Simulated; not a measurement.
# Zr2N2Br2, PBE: a self-consistent calculation at fixed positions

Program: an electronic-structure code (development build), plane waves with its own PAW datasets. The cell matches entry 1537487 of the Crystallography Open Database, at 0.986 times its volume per atom.

## Input

Lengths are in Å, energies in eV and positions fractional. Keys for the starting density, mixing and convergence are left out.

```yaml
crystal:
  lattice:
    - [4.097099, 0.0, 0.0]
    - [0.0, 3.564556, 0.0]
    - [0.0, 0.0, 8.661045]
  atoms:
    - { symbol: Zr, position: [0.0, 0.5, 0.095] }
    - { symbol: Zr, position: [0.5, 0.0, 0.905] }
    - { symbol: "N", position: [0.0, 0.0, 0.965] }
    - { symbol: "N", position: [0.5, 0.5, 0.035] }
    - { symbol: Br, position: [0.0, 0.0, 0.35] }
    - { symbol: Br, position: [0.5, 0.5, 0.65] }
kpoints:
  mp_grid: { grid: [5, 5, 2], shift: [0.5, 0.5, 0.0] }
magnetization:
  spin_polarized: false
scf:
  occupations: { method: fermi_dirac }
  lower_state_search: "off"
hamiltonian:
  pseudopotentials: { kind: paw }
  xc: pbe
basis:
  ecutwfc: 420
```

## Result

- Free energy: -14711.6319 eV per cell, -2451.9386 eV per atom (its zero depends on the PAW datasets)
- Energy extrapolated to zero smearing: -14711.6319 eV per cell
- Valence electrons: 48
- k-points at the start of the run: 18
- Spin: not polarised

Electrons near each atom are the smooth valence density's integral over a sphere (radii in Å: Zr 1.40, N 1.02, Br 1.40). The spheres may overlap, only waves up to 11 Å⁻¹ are summed, and the values aren't ionic charges.

| Atom | Electrons |
|---|---|
| Zr 1 | 10.38 |
| Zr 2 | 10.38 |
| N 3 | 5.09 |
| N 4 | 5.09 |
| Br 5 | 6.08 |
| Br 6 | 6.08 |

Long-wave Fourier components of the smooth valence density, as its integral over the cell times exp(-iG·r), in electrons:

| h k l | d, Å | Re | Im |
|---|---|---|---|
| 0 0 1 | 8.661 | 19.7 | 0.00 |
| 0 0 2 | 4.330 | 10.9 | 0.00 |
| 1 0 1 | 3.704 | 0.00 | -12.7 |
| 1 0 -1 | 3.704 | 0.00 | 12.7 |
| 0 1 1 | 3.296 | 0.00 | 3.35 |
| 0 1 -1 | 3.296 | 0.00 | -3.35 |
| 1 0 2 | 2.976 | 0.00 | -2.60 |
| 1 0 -2 | 2.976 | 0.00 | 2.60 |
| 0 0 3 | 2.887 | 8.28 | 0.00 |
| 0 1 2 | 2.752 | 0.00 | 17.2 |
| 0 1 -2 | 2.752 | 0.00 | -17.2 |
| 1 1 0 | 2.689 | 0.64 | 0.00 |
| 1 -1 0 | 2.689 | 0.64 | 0.00 |
| 1 1 1 | 2.568 | -4.37 | 0.00 |

This state isn't known to be the ground state.
